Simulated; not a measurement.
# Si2Os2Ho, PBE: a self-consistent calculation at fixed positions

Program: an electronic-structure code (development build), plane waves with its own PAW datasets. The cell is strained, with displaced atoms. It was generated, and needn't be a real material.

## Input

Lengths are in Å, energies in eV and positions fractional. Keys for the starting density, mixing and convergence are left out.

```yaml
crystal:
  lattice:
    - [-0.039149, 4.084961, -0.014388]
    - [4.047405, -0.039149, -0.013071]
    - [2.019444, 2.039766, -4.720371]
  atoms:
    - { symbol: Si, position: [0.377742, 0.374016, 0.225112] }
    - { symbol: Si, position: [0.614997, 0.624169, 0.788584] }
    - { symbol: Os, position: [0.771266, 0.214098, 0.479289], spin: 2.0 }
    - { symbol: Os, position: [0.275572, 0.776, 0.46905], spin: -2.0 }
    - { symbol: Ho, position: [0.982164, 0.994349, 0.033336], spin: 4.0 }
kpoints:
  mp_grid: { grid: [5, 5, 4], shift: [0.0, 0.0, 0.0] }
magnetization:
  spin_polarized: true
scf:
  occupations: { method: tetrahedron }
hamiltonian:
  pseudopotentials: { kind: paw }
  xc: pbe
basis:
  ecutwfc: 420
```

## Result

- Free energy: -35361.2101 eV per cell, -7072.2420 eV per atom (its zero depends on the PAW datasets)
- Valence electrons: 61
- k-points at the start of the run: 51
- Spin: collinear
- Total spin moment of the cell: about 3.7 μB

Electrons near each atom are the smooth valence density's integral over a sphere (radii in Å: Si 1.40, Os 1.40, Ho 1.40). The spheres may overlap, only waves up to 11 Å⁻¹ are summed, and the values aren't ionic charges. The spin moments are the program's own, from other spheres that don't overlap.

| Atom | Electrons | Spin moment, μB |
|---|---|---|
| Si 1 | 4.73 | 0.00 |
| Si 2 | 4.17 | 0.00 |
| Os 3 | 15.26 | 0.02 |
| Os 4 | 15.22 | 0.02 |
| Ho 5 | 19.04 | 3.73 |

Long-wave Fourier components of the smooth valence density, as its integral over the cell times exp(-iG·r), in electrons:

| h k l | d, Å | Re | Im |
|---|---|---|---|
| 0 0 1 | 4.707 | -7.20 | -7.73 |
| 1 0 1 | 3.757 | 12.0 | -1.45 |
| 1 0 0 | 3.737 | 12.4 | 1.70 |
| 0 1 1 | 3.727 | 8.65 | -3.26 |
| 0 1 0 | 3.709 | 17.1 | 0.64 |
| 1 -1 0 | 2.903 | -1.86 | 4.18 |
| 1 1 1 | 2.847 | -2.09 | -1.63 |
| 1 0 2 | 2.497 | 12.3 | -3.38 |
| 0 1 2 | 2.488 | 12.9 | -3.68 |
| 1 0 -1 | 2.480 | 12.2 | 3.47 |
| 0 1 -1 | 2.472 | 8.54 | 3.26 |
| 1 -1 1 | 2.471 | 25.7 | -1.78 |
| 1 -1 -1 | 2.470 | 24.7 | -1.50 |
| 1 1 2 | 2.447 | 25.1 | -0.17 |

This state isn't known to be the ground state. An open f shell has many self-consistent states, and a run often ends in a higher one.
